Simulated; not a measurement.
# Mg2Ti2Cl6, PBE: a self-consistent calculation at fixed positions

Program: an electronic-structure code (development build), plane waves with its own PAW datasets. The cell is a known structure type with other elements put in, at an estimated volume. It was generated, and needn't be a real material.

## Input

Lengths are in Å, energies in eV and positions fractional. Keys for the starting density, mixing and convergence are left out.

```yaml
crystal:
  lattice:
    - [6.536197, 0.0, 0.0]
    - [-3.268099, 5.660516, 0.0]
    - [-3.268099, 1.886839, 5.990896]
  atoms:
    - { symbol: Mg, position: [0.3557, 0.6443, 0.0671] }
    - { symbol: Mg, position: [0.6443, 0.3557, 0.9329] }
    - { symbol: Ti, position: [0.1451, 0.8549, 0.4353] }
    - { symbol: Ti, position: [0.8549, 0.1451, 0.5647] }
    - { symbol: Cl, position: [0.56226, 0.77511, 0.73905] }
    - { symbol: Cl, position: [0.22489, 0.0481, 0.73905] }
    - { symbol: Cl, position: [0.9519, 0.43774, 0.73905] }
    - { symbol: Cl, position: [0.43774, 0.22489, 0.26095] }
    - { symbol: Cl, position: [0.77511, 0.9519, 0.26095] }
    - { symbol: Cl, position: [0.0481, 0.56226, 0.26095] }
kpoints:
  mp_grid: { grid: [4, 4, 3], shift: [0.5, 0.5, 0.5] }
magnetization:
  spin_polarized: false
scf:
  occupations: { method: fermi_dirac }
  lower_state_search: "off"
hamiltonian:
  pseudopotentials: { kind: paw }
  xc: pbe
basis:
  ecutwfc: 420
```

## Result

- Free energy: -15333.8049 eV per cell, -1533.3805 eV per atom (its zero depends on the PAW datasets)
- Energy extrapolated to zero smearing: -15333.6167 eV per cell
- Valence electrons: 86
- k-points at the start of the run: 24
- Spin: not polarised

Electrons near each atom are the smooth valence density's integral over a sphere (radii in Å: Mg 1.40, Ti 1.40, Cl 1.28). The spheres may overlap, only waves up to 11 Å⁻¹ are summed, and the values aren't ionic charges.

| Atom | Electrons |
|---|---|
| Mg 1 | 8.77 |
| Mg 2 | 8.77 |
| Ti 3 | 10.90 |
| Ti 4 | 10.90 |
| Cl 5 | 6.28 |
| Cl 6 | 6.28 |
| Cl 7 | 6.28 |
| Cl 8 | 6.28 |
| Cl 9 | 6.28 |
| Cl 10 | 6.28 |

Long-wave Fourier components of the smooth valence density, as its integral over the cell times exp(-iG·r), in electrons:

| h k l | d, Å | Re | Im |
|---|---|---|---|
| 0 0 1 | 5.991 | -5.32 | 0.00 |
| 1 0 0 | 5.399 | 3.81 | 0.00 |
| 0 1 0 | 5.399 | 3.81 | 0.00 |
| 1 -1 -1 | 5.399 | 3.81 | 0.00 |
| 1 0 -1 | 4.790 | -12.2 | 0.00 |
| 0 1 1 | 4.790 | -12.2 | 0.00 |
| 1 -1 0 | 4.790 | -12.2 | 0.00 |
| 0 1 -1 | 3.519 | -25.1 | 0.00 |
| 1 0 1 | 3.519 | -25.1 | 0.00 |
| 1 -1 -2 | 3.519 | -25.1 | 0.00 |
| 1 1 0 | 3.268 | 19.0 | 0.00 |
| 2 -1 -1 | 3.268 | 19.0 | 0.00 |
| 1 -2 -1 | 3.268 | 19.0 | 0.00 |
| 0 1 2 | 3.034 | -0.82 | 0.00 |

This state isn't known to be the ground state.
